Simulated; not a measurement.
# VZn3, r2SCAN with spin-orbit coupling: a self-consistent calculation at fixed positions

Program: an electronic-structure code (development build), plane waves with its own PAW datasets. The cell is strained, with displaced atoms. It was generated, and needn't be a real material.

## Input

Lengths are in Å, energies in eV and positions fractional. Keys for the starting density, mixing and convergence are left out.

```yaml
crystal:
  lattice:
    - [3.804782, -0.000131, -0.000336]
    - [-0.000131, 3.804833, 2.0e-05]
    - [-0.000336, 2.0e-05, 3.804827]
  atoms:
    - { symbol: V, position: [0.06056, 0.026876, 0.989763], spin: 2, spin_axis: [-0.45278, 0.30359, -0.83835] }
    - { symbol: Zn, position: [0.987569, 0.520377, 0.464109] }
    - { symbol: Zn, position: [0.492058, 0.953893, 0.458577] }
    - { symbol: Zn, position: [0.529351, 0.507301, 0.026573] }
kpoints:
  mp_grid: { grid: [5, 5, 5], shift: [0.5, 0.5, 0.5] }
magnetization:
  noncollinear: true
  spin_orbit: true
scf:
  occupations: { method: fermi_dirac }
hamiltonian:
  pseudopotentials: { kind: paw_fr }
  xc: r2scan
basis:
  ecutwfc: 500
```

## Result

- Free energy: -12886.2586 eV per cell, -3221.5646 eV per atom (its zero depends on the PAW datasets)
- Energy extrapolated to zero smearing: -12886.2329 eV per cell
- Valence electrons: 49
- k-points at the start of the run: 125
- Spin: spinor wavefunctions
- Total spin moment of the cell: about (-0.5, 0.3, -0.9) μB

Electrons near each atom are the smooth valence density's integral over a sphere (radii in Å: V 1.40, Zn 1.40). The spheres may overlap, only waves up to 11 Å⁻¹ are summed, and the values aren't ionic charges. The spin moments are the program's own, under a smooth weight round each atom that overlaps its neighbours', so an atom can show some of a neighbour's spin and they needn't add up to the total.

| Atom | Electrons | Spin moment (x, y, z), μB |
|---|---|---|
| V 1 | 12.17 | -0.48, 0.33, -0.90 |
| Zn 2 | 11.60 | 0.01, -0.01, 0.02 |
| Zn 3 | 11.64 | 0.01, 0.00, 0.01 |
| Zn 4 | 11.63 | 0.01, -0.01, 0.02 |

Long-wave Fourier components of the smooth valence density, as the integral over the cell of the density times exp(-iG·r), in electrons:

| h k l | d, Å | Re | Im |
|---|---|---|---|
| 0 1 0 | 3.805 | -0.23 | 2.73 |
| 0 0 1 | 3.805 | 0.63 | -5.54 |
| 1 0 0 | 3.805 | -0.34 | -1.62 |
| 1 0 -1 | 2.691 | -1.17 | -3.63 |
| 1 -1 0 | 2.691 | -0.19 | -2.45 |
| 0 1 1 | 2.690 | 0.94 | -2.51 |
| 0 1 -1 | 2.690 | -0.97 | -5.69 |
| 1 1 0 | 2.690 | -1.21 | -8.06 |
| 1 0 1 | 2.690 | -0.26 | 0.39 |
| 1 -1 -1 | 2.197 | 25.8 | -4.93 |
| 1 1 -1 | 2.197 | 25.4 | -5.36 |
| 1 -1 1 | 2.197 | 25.8 | 0.02 |
| 1 1 1 | 2.196 | 24.2 | -0.50 |
| 0 2 0 | 1.902 | 22.1 | -0.53 |

This state isn't known to be the ground state.
